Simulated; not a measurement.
# Ti4O12Th2, a composed functional +U: a self-consistent calculation at fixed positions

Program: an electronic-structure code (development build), plane waves with its own PAW datasets. The cell is strained, with displaced atoms. It was generated, and needn't be a real material.

## Input

Lengths are in Å, energies in eV and positions fractional. Keys for the starting density, mixing and convergence are left out.

```yaml
crystal:
  lattice:
    - [1.42309, 1.779033, 6.047586]
    - [4.921538, -1.910149, -0.03681]
    - [4.91026, 5.70148, -0.187749]
  atoms:
    - { symbol: Ti, position: [0.388149, 0.532292, 0.721996] }
    - { symbol: Ti, position: [0.39033, 0.030751, 0.214564] }
    - { symbol: Ti, position: [0.603514, 0.979107, 0.79276] }
    - { symbol: Ti, position: [0.60464, 0.458666, 0.288572] }
    - { symbol: O, position: [0.40924, 0.247713, 0.942113] }
    - { symbol: O, position: [0.412231, 0.734708, 0.443838] }
    - { symbol: O, position: [0.593122, 0.248995, 0.557914] }
    - { symbol: O, position: [0.585984, 0.769546, 0.052971] }
    - { symbol: Th, position: [0.004803, 0.004517, 0.995354] }
    - { symbol: Th, position: [0.998682, 0.494197, 0.498548] }
    - { symbol: O, position: [0.320299, 0.799909, 0.829364] }
    - { symbol: O, position: [0.304782, 0.298646, 0.334954] }
    - { symbol: O, position: [0.688294, 0.698922, 0.670377] }
    - { symbol: O, position: [0.683566, 0.193449, 0.171234] }
    - { symbol: O, position: [0.119835, 0.934945, 0.269554] }
    - { symbol: O, position: [0.114282, 0.426953, 0.773916] }
    - { symbol: O, position: [0.8776, 0.56691, 0.233484] }
    - { symbol: O, position: [0.887421, 0.059466, 0.726945] }
kpoints:
  mp_grid: { grid: [3, 4, 3], shift: [0.5, 0.5, 0.0] }
magnetization:
  spin_polarized: false
scf:
  occupations: { method: fermi_dirac }
  lower_state_search: "off"
hamiltonian:
  pseudopotentials: { kind: paw }
  xc: { exchange: r2scan, correlation: pbesol }
  hubbard:
    projectors: all-electron-ortho-atomic
    sites: [{ species: Ti, l: d, u_eff: 1.89 }]
basis:
  ecutwfc: 500
```

## Result

- Free energy: -43418.5106 eV per cell, -2412.1395 eV per atom (its zero depends on the PAW datasets)
- Energy extrapolated to zero smearing: -43418.5106 eV per cell
- Valence electrons: 144
- k-points at the start of the run: 18
- Spin: not polarised

Electrons near each atom are the smooth valence density's integral over a sphere (radii in Å: Ti 1.40, O 0.95, Th 1.40). The spheres may overlap, only waves up to 11 Å⁻¹ are summed, and the values aren't ionic charges.

| Atom | Electrons |
|---|---|
| Ti 1 | 12.33 |
| Ti 2 | 12.26 |
| Ti 3 | 12.26 |
| Ti 4 | 12.09 |
| O 5 | 5.85 |
| O 6 | 5.80 |
| O 7 | 5.82 |
| O 8 | 5.82 |
| Th 9 | 8.55 |
| Th 10 | 8.56 |
| O 11 | 5.85 |
| O 12 | 5.83 |
| O 13 | 5.78 |
| O 14 | 5.83 |
| O 15 | 5.89 |
| O 16 | 5.89 |
| O 17 | 5.88 |
| O 18 | 5.87 |

Eigenvalues of the Hubbard occupation matrices (for one spin):

- Ti 1 3d: 0.16 0.16 0.18 0.28 0.30
- Ti 2 3d: 0.16 0.17 0.17 0.28 0.31
- Ti 3 3d: 0.16 0.17 0.17 0.28 0.30
- Ti 4 3d: 0.15 0.17 0.17 0.27 0.30

Long-wave Fourier components of the smooth valence density, as its integral over the cell times exp(-iG·r), in electrons:

| h k l | d, Å | Re | Im |
|---|---|---|---|
| 0 0 1 | 6.732 | 0.43 | 0.50 |
| 1 0 0 | 6.103 | -25.7 | -0.80 |
| 1 0 1 | 5.458 | -0.89 | -0.62 |
| 0 1 0 | 4.975 | 0.94 | -1.56 |
| 0 1 1 | 4.806 | 15.6 | 0.24 |
| 1 1 1 | 4.241 | -16.6 | 0.40 |
| 1 0 -1 | 3.945 | -0.96 | -0.59 |
| 1 -1 0 | 3.879 | -0.69 | 0.53 |
| 1 1 0 | 3.833 | -0.39 | 0.09 |
| 0 1 -1 | 3.500 | 26.3 | 0.44 |
| 1 0 2 | 3.442 | 25.9 | -0.42 |
| 1 -1 -1 | 3.436 | 39.9 | 0.32 |
| 1 1 2 | 3.385 | -0.93 | -0.48 |
| 0 0 2 | 3.366 | -32.5 | 2.49 |

This state isn't known to be the ground state.
